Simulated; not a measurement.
# B4Er2C4, PBE: a self-consistent calculation at fixed positions

Program: an electronic-structure code (development build), plane waves with its own PAW datasets. The cell matches entry 1526169 of the Crystallography Open Database, at 0.985 times its volume per atom.

## Input

Lengths are in Å, energies in eV and positions fractional. Keys for the starting density, mixing and convergence are left out.

```yaml
crystal:
  lattice:
    - [5.30668334, 0.0, 0.0]
    - [0.0, 5.30668334, 0.0]
    - [0.0, 0.0, 3.48926196]
  atoms:
    - { symbol: B, position: [0.3624, 0.8624, 0.5] }
    - { symbol: B, position: [0.1376, 0.3624, 0.5] }
    - { symbol: B, position: [0.6376, 0.1376, 0.5] }
    - { symbol: B, position: [0.8624, 0.6376, 0.5] }
    - { symbol: Er, position: [0.0, 0.0, 0.0] }
    - { symbol: Er, position: [0.5, 0.5, 0.0] }
    - { symbol: C, position: [0.1619, 0.6619, 0.5] }
    - { symbol: C, position: [0.3381, 0.1619, 0.5] }
    - { symbol: C, position: [0.8381, 0.3381, 0.5] }
    - { symbol: C, position: [0.6619, 0.8381, 0.5] }
kpoints:
  mp_grid: { grid: [4, 4, 5], shift: [0.5, 0.5, 0.5] }
magnetization:
  spin_polarized: true
scf:
  occupations: { method: fermi_dirac, width: 0.0219 }
hamiltonian:
  pseudopotentials: { kind: paw }
  xc: pbe
basis:
  ecutwfc: 420
```

## Result

- Free energy: -25806.0166 eV per cell, -2580.6017 eV per atom (its zero depends on the PAW datasets)
- Energy extrapolated to zero smearing: -25806.0049 eV per cell
- Valence electrons: 72
- k-points at the start of the run: 40 (the crystal's symmetry wasn't imposed)
- Spin: collinear
- Total spin moment of the cell: about 5.0 μB

Electrons near each atom are the smooth valence density's integral over a sphere (radii in Å: B 1.15, Er 1.40, C 1.06). The spheres may overlap, only waves up to 11 Å⁻¹ are summed, and the values aren't ionic charges. The spin moments are the program's own, from other spheres that don't overlap.

| Atom | Electrons | Spin moment, μB |
|---|---|---|
| B 1 | 3.90 | 0.00 |
| B 2 | 3.90 | 0.00 |
| B 3 | 3.90 | 0.00 |
| B 4 | 3.90 | 0.00 |
| Er 5 | 20.10 | 2.52 |
| Er 6 | 20.10 | 2.52 |
| C 7 | 4.37 | 0.00 |
| C 8 | 4.37 | 0.00 |
| C 9 | 4.37 | 0.00 |
| C 10 | 4.37 | 0.00 |

Long-wave Fourier components of the smooth valence density, as its integral over the cell times exp(-iG·r), in electrons:

| h k l | d, Å | Re | Im |
|---|---|---|---|
| 1 1 0 | 3.752 | 26.6 | 0.00 |
| 1 -1 0 | 3.752 | 26.6 | 0.00 |
| 0 0 1 | 3.489 | 13.9 | 0.00 |
| 0 2 0 | 2.653 | 21.8 | 0.00 |
| 2 0 0 | 2.653 | 21.8 | 0.00 |
| 1 1 1 | 2.555 | 29.8 | 0.00 |
| 1 1 -1 | 2.555 | 29.8 | 0.00 |
| 1 -1 1 | 2.555 | 29.8 | 0.00 |
| 1 -1 -1 | 2.555 | 29.8 | 0.00 |
| 1 2 0 | 2.373 | -2.83 | 0.00 |
| 1 -2 0 | 2.373 | 2.83 | 0.00 |
| 2 1 0 | 2.373 | 2.83 | 0.00 |
| 2 -1 0 | 2.373 | -2.83 | 0.00 |
| 0 2 1 | 2.112 | 24.8 | 0.00 |

This state isn't known to be the ground state. An open f shell has many self-consistent states, and a run often ends in a higher one.
